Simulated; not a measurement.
# CuO2Ca2Br2, PBE +U with spin-orbit coupling: a self-consistent calculation at fixed positions

Program: an electronic-structure code (development build), plane waves with its own PAW datasets. The cell is strained, with displaced atoms. It was generated, and needn't be a real material.

## Input

Lengths are in Å, energies in eV and positions fractional. Keys for the starting density, mixing and convergence are left out.

```yaml
crystal:
  lattice:
    - [0.049208, 3.91984, 0.027845]
    - [3.922486, 0.049208, 0.008724]
    - [1.966414, 1.922497, -8.754825]
  atoms:
    - { symbol: Cu, position: [0.987221, 0.024115, 0.990496], spin: 1, spin_axis: [0.01255, 0.9999, 0.0071] }
    - { symbol: O, position: [0.462856, 0.999004, 0.996974] }
    - { symbol: O, position: [0.007574, 0.462594, 0.998582] }
    - { symbol: Ca, position: [0.416624, 0.427551, 0.179647] }
    - { symbol: Ca, position: [0.593938, 0.58883, 0.813671] }
    - { symbol: Br, position: [0.182892, 0.130601, 0.664192] }
    - { symbol: Br, position: [0.820139, 0.851791, 0.325852] }
kpoints:
  mp_grid: { grid: [5, 5, 2], shift: [0.0, 0.5, 0.0] }
magnetization:
  noncollinear: true
  spin_orbit: true
scf:
  occupations: { method: cold, width: 0.1292 }
hamiltonian:
  pseudopotentials: { kind: paw_fr }
  xc: pbe
  hubbard:
    projectors: all-electron-ortho-atomic
    sites: [{ species: Cu, l: d, u_eff: 1.03 }]
basis:
  ecutwfc: 420
```

## Result

- Free energy: -16968.8038 eV per cell, -2424.1148 eV per atom (its zero depends on the PAW datasets)
- Energy extrapolated to zero smearing: -16968.8045 eV per cell
- Valence electrons: 65
- k-points at the start of the run: 50
- Spin: spinor wavefunctions
- Total spin moment of the cell: about (0.0, 0.1, 0.0) μB

Electrons near each atom are the smooth valence density's integral over a sphere (radii in Å: Cu 1.40, O 0.95, Ca 1.40, Br 1.40). The spheres may overlap, only waves up to 11 Å⁻¹ are summed, and the values aren't ionic charges. The spin moments are the program's own, under a smooth weight round each atom that overlaps its neighbours', so an atom can show some of a neighbour's spin and they needn't add up to the total.

| Atom | Electrons | Spin moment (x, y, z), μB |
|---|---|---|
| Cu 1 | 19.41 | 0.00, 0.04, 0.00 |
| O 2 | 5.66 | 0.00, 0.01, 0.00 |
| O 3 | 5.70 | 0.00, 0.01, 0.00 |
| Ca 4 | 8.44 | 0.00, 0.00, 0.00 |
| Ca 5 | 8.44 | 0.00, 0.00, 0.00 |
| Br 6 | 6.13 | 0.00, 0.00, 0.00 |
| Br 7 | 6.13 | 0.00, 0.00, 0.00 |

Eigenvalues of the Hubbard occupation matrices (spin and orbital together):

- Cu 1 3d: 0.75 0.78 0.97 0.97 0.99 0.99 0.99 0.99 1.00 1.00

Long-wave Fourier components of the smooth valence density, as its integral over the cell times exp(-iG·r), in electrons:

| h k l | d, Å | Re | Im |
|---|---|---|---|
| 0 0 1 | 8.772 | 31.2 | 1.21 |
| 0 0 2 | 4.386 | 12.6 | 1.56 |
| 1 0 0 | 3.836 | 8.06 | 0.20 |
| 0 1 0 | 3.830 | 9.47 | -2.63 |
| 0 1 1 | 3.824 | 8.22 | -1.96 |
| 1 0 1 | 3.813 | 9.68 | 0.98 |
| 1 0 -1 | 3.277 | 9.92 | -0.79 |
| 0 1 -1 | 3.263 | 9.14 | -4.51 |
| 0 1 2 | 3.251 | 11.1 | -2.26 |
| 1 0 2 | 3.234 | 10.2 | 1.24 |
| 0 0 3 | 2.924 | 17.7 | 2.76 |
| 1 1 1 | 2.807 | 21.1 | -2.39 |
| 1 -1 0 | 2.738 | 20.2 | 3.33 |
| 1 1 0 | 2.684 | 8.60 | -3.26 |

This state isn't known to be the ground state.
